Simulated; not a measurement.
# LiZnP, a composed functional: a self-consistent calculation at fixed positions

Program: an electronic-structure code (development build), plane waves with its own PAW datasets. The cell matches entry 1538772 of the Crystallography Open Database, at 0.996 times its volume per atom.

## Input

Lengths are in Å, energies in eV and positions fractional. Keys for the starting density, mixing and convergence are left out.

```yaml
crystal:
  lattice:
    - [0.0, 2.88604, 2.88604]
    - [2.88604, 0.0, 2.88604]
    - [2.88604, 2.88604, 0.0]
  atoms:
    - { symbol: Li, position: [0.75, 0.75, 0.75] }
    - { symbol: Zn, position: [0.25, 0.25, 0.25] }
    - { symbol: P, position: [0.0, 0.0, 0.0] }
kpoints:
  mp_grid: { grid: [5, 5, 5], shift: [0.0, 0.0, 0.0] }
magnetization:
  spin_polarized: false
scf:
  occupations: { method: gaussian, width: 0.1438 }
  lower_state_search: "off"
hamiltonian:
  pseudopotentials: { kind: paw }
  xc: { exchange: r2scan, correlation: pbesol }
basis:
  ecutwfc: 500
```

## Result

- Free energy: -4299.9567 eV per cell, -1433.3189 eV per atom (its zero depends on the PAW datasets)
- Energy extrapolated to zero smearing: -4299.9567 eV per cell
- Valence electrons: 20
- k-points at the start of the run: 10
- Spin: not polarised

Electrons near each atom are the smooth valence density's integral over a sphere (radii in Å: Li 1.40, Zn 1.40, P 1.39). The spheres may overlap, only waves up to 11 Å⁻¹ are summed, and the values aren't ionic charges.

| Atom | Electrons |
|---|---|
| Li 1 | 2.87 |
| Zn 2 | 11.26 |
| P 3 | 4.66 |

Long-wave Fourier components of the smooth valence density, as its integral over the cell times exp(-iG·r), in electrons:

| h k l | d, Å | Re | Im |
|---|---|---|---|
| 0 0 1 | 3.333 | 2.28 | -6.94 |
| 0 1 0 | 3.333 | 2.28 | -6.94 |
| 1 0 0 | 3.333 | 2.28 | -6.94 |
| 1 1 1 | 3.333 | 2.28 | 6.94 |
| 0 1 1 | 2.886 | -8.38 | 0.00 |
| 1 0 1 | 2.886 | -8.38 | 0.00 |
| 1 1 0 | 2.886 | -8.38 | 0.00 |
| 0 1 -1 | 2.041 | 8.33 | 0.00 |
| 1 0 -1 | 2.041 | 8.33 | 0.00 |
| 1 1 2 | 2.041 | 8.33 | 0.00 |
| 1 2 1 | 2.041 | 8.33 | 0.00 |
| 1 -1 0 | 2.041 | 8.33 | 0.00 |
| 2 1 1 | 2.041 | 8.33 | 0.00 |
| 0 1 2 | 1.740 | -0.10 | 4.29 |

This state isn't known to be the ground state.
